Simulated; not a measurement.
# Rb2NaCrF6, PBE +U: a self-consistent calculation at fixed positions

Program: an electronic-structure code (development build), plane waves with its own PAW datasets. The cell is strained, with displaced atoms. It was generated, and needn't be a real material.

## Input

Lengths are in Å, energies in eV and positions fractional. Keys for the starting density, mixing and convergence are left out.

```yaml
crystal:
  lattice:
    - [-0.013489, 4.273483, 4.285962]
    - [4.252005, -0.010591, 4.283064]
    - [4.274566, 4.293147, -0.033153]
  atoms:
    - { symbol: Rb, position: [0.248599, 0.230909, 0.266478] }
    - { symbol: Rb, position: [0.7499, 0.734005, 0.749142] }
    - { symbol: Na, position: [0.511155, 0.483998, 0.486169] }
    - { symbol: Cr, position: [0.97075, 0.987363, 0.04484] }
    - { symbol: F, position: [0.78063, 0.211771, 0.23225] }
    - { symbol: F, position: [0.208451, 0.750935, 0.240159] }
    - { symbol: F, position: [0.178103, 0.807708, 0.769136] }
    - { symbol: F, position: [0.793516, 0.188495, 0.730267] }
    - { symbol: F, position: [0.218932, 0.201621, 0.803066] }
    - { symbol: F, position: [0.763269, 0.789631, 0.197992] }
kpoints:
  mp_grid: { grid: [4, 4, 4], shift: [0.5, 0.0, 0.5] }
magnetization:
  spin_polarized: true
scf:
  occupations: { method: gaussian, width: 0.0981 }
hamiltonian:
  pseudopotentials: { kind: paw }
  xc: pbe
  hubbard:
    projectors: all-electron-ortho-atomic
    sites: [{ species: Cr, l: d, u_eff: 3.42 }]
basis:
  ecutwfc: 420
```

## Result

- Free energy: -16257.5852 eV per cell, -1625.7585 eV per atom (its zero depends on the PAW datasets)
- Energy extrapolated to zero smearing: -16257.5852 eV per cell
- Valence electrons: 83
- k-points at the start of the run: 32
- Spin: collinear
- Total spin moment of the cell: about 3.0 μB

Electrons near each atom are the smooth valence density's integral over a sphere (radii in Å: Rb 1.40, Na 1.40, Cr 1.40, F 0.96). The spheres may overlap, only waves up to 11 Å⁻¹ are summed, and the values aren't ionic charges. The spin moments are the program's own, from other spheres that don't overlap.

| Atom | Electrons | Spin moment, μB |
|---|---|---|
| Rb 1 | 7.47 | 0.00 |
| Rb 2 | 7.46 | 0.00 |
| Na 3 | 8.32 | 0.00 |
| Cr 4 | 14.65 | 2.23 |
| F 5 | 6.79 | 0.03 |
| F 6 | 6.74 | 0.01 |
| F 7 | 6.72 | 0.00 |
| F 8 | 6.70 | -0.01 |
| F 9 | 6.71 | 0.00 |
| F 10 | 6.79 | 0.03 |

Eigenvalues of the Hubbard occupation matrices (spin up; spin down):

- Cr 4 3d: 0.24 0.27 0.98 0.98 0.98; 0.09 0.09 0.10 0.18 0.21

Long-wave Fourier components of the smooth valence density, as the integral over the cell of the density times exp(-iG·r), in electrons:

| h k l | d, Å | Re | Im |
|---|---|---|---|
| 0 0 1 | 4.979 | 7.98 | -3.70 |
| 1 0 0 | 4.948 | 13.0 | 3.18 |
| 0 1 0 | 4.944 | 13.9 | 0.43 |
| 1 1 1 | 4.928 | 7.15 | -0.70 |
| 1 1 0 | 4.301 | 19.8 | 3.94 |
| 1 0 1 | 4.288 | 19.0 | 0.68 |
| 0 1 1 | 4.270 | 19.2 | 3.01 |
| 0 1 -1 | 3.047 | 14.6 | 2.77 |
| 1 0 -1 | 3.043 | 14.0 | 0.55 |
| 1 1 2 | 3.029 | 13.3 | -5.12 |
| 2 1 1 | 3.026 | 13.9 | 0.19 |
| 1 -1 0 | 3.023 | 16.5 | -0.54 |
| 1 2 1 | 3.018 | 13.2 | 7.30 |
| 1 1 -1 | 2.603 | -5.23 | 4.19 |

This state isn't known to be the ground state.
